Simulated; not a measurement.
# Pd4Cu4Se4Hg4, r2SCAN: a self-consistent calculation at fixed positions

Program: an electronic-structure code (development build), plane waves with its own PAW datasets. The cell is a known structure type with other elements put in, at an estimated volume. It was generated, and needn't be a real material.

## Input

Lengths are in Å, energies in eV and positions fractional. Keys for the starting density, mixing and convergence are left out.

```yaml
crystal:
  lattice:
    - [9.631888, 0.0, 0.0]
    - [0.0, 4.071434, 0.0]
    - [0.0, 0.0, 8.739609]
  atoms:
    - { symbol: Pd, position: [0.25, 0.0, 0.4623] }
    - { symbol: Pd, position: [0.75, 0.0, 0.5377] }
    - { symbol: Cu, position: [0.0925, 0.0, 0.2163] }
    - { symbol: Cu, position: [0.4075, 0.0, 0.2163] }
    - { symbol: Cu, position: [0.5925, 0.0, 0.7837] }
    - { symbol: Cu, position: [0.9075, 0.0, 0.7837] }
    - { symbol: Pd, position: [0.25, 0.0, 0.0188] }
    - { symbol: Pd, position: [0.75, 0.0, 0.9812] }
    - { symbol: Se, position: [0.0078, 0.5, 0.7659] }
    - { symbol: Se, position: [0.4922, 0.5, 0.7659] }
    - { symbol: Se, position: [0.5078, 0.5, 0.2341] }
    - { symbol: Se, position: [0.9922, 0.5, 0.2341] }
    - { symbol: Hg, position: [0.25, 0.5, 0.78217] }
    - { symbol: Hg, position: [0.75, 0.5, 0.21783] }
    - { symbol: Hg, position: [0.0, 0.5, 0.5] }
    - { symbol: Hg, position: [0.5, 0.5, 0.5] }
kpoints:
  mp_grid: { grid: [2, 5, 2], shift: [0.0, 0.0, 0.5] }
magnetization:
  spin_polarized: false
scf:
  occupations: { method: methfessel_paxton, width: 0.2163 }
  lower_state_search: "off"
hamiltonian:
  pseudopotentials: { kind: paw }
  xc: r2scan
basis:
  ecutwfc: 500
```

## Result

- Free energy: -131682.7528 eV per cell, -8230.1720 eV per atom (its zero depends on the PAW datasets)
- Energy extrapolated to zero smearing: -131682.7470 eV per cell
- Valence electrons: 292
- k-points at the start of the run: 6
- Spin: not polarised

Electrons near each atom are the smooth valence density's integral over a sphere (radii in Å: Pd 1.40, Cu 1.40, Se 1.40, Hg 1.40). The spheres may overlap, only waves up to 11 Å⁻¹ are summed, and the values aren't ionic charges.

| Atom | Electrons |
|---|---|
| Pd 1 | 17.13 |
| Pd 2 | 17.13 |
| Cu 3 | 18.86 |
| Cu 4 | 18.86 |
| Cu 5 | 18.86 |
| Cu 6 | 18.86 |
| Pd 7 | 17.31 |
| Pd 8 | 17.31 |
| Se 9 | 15.51 |
| Se 10 | 15.51 |
| Se 11 | 15.51 |
| Se 12 | 15.51 |
| Hg 13 | 18.82 |
| Hg 14 | 18.82 |
| Hg 15 | 18.82 |
| Hg 16 | 18.82 |

Long-wave Fourier components of the smooth valence density, as its integral over the cell times exp(-iG·r), in electrons:

| h k l | d, Å | Re | Im |
|---|---|---|---|
| 0 0 1 | 8.740 | -7.74 | 0.00 |
| 1 0 1 | 6.472 | -12.1 | 0.00 |
| 1 0 -1 | 6.472 | 12.1 | 0.00 |
| 2 0 0 | 4.816 | 20.0 | 0.00 |
| 0 0 2 | 4.370 | -54.9 | 0.00 |
| 2 0 1 | 4.218 | -27.2 | 0.00 |
| 2 0 -1 | 4.218 | -27.2 | 0.00 |
| 0 1 0 | 4.071 | 9.93 | 0.00 |
| 1 0 2 | 3.979 | 3.88 | 0.00 |
| 1 0 -2 | 3.979 | -3.88 | 0.00 |
| 0 1 1 | 3.691 | 32.0 | 0.00 |
| 0 1 -1 | 3.691 | 32.0 | 0.00 |
| 1 1 1 | 3.446 | -71.7 | 0.00 |
| 1 1 -1 | 3.446 | 71.7 | 0.00 |

This state isn't known to be the ground state.
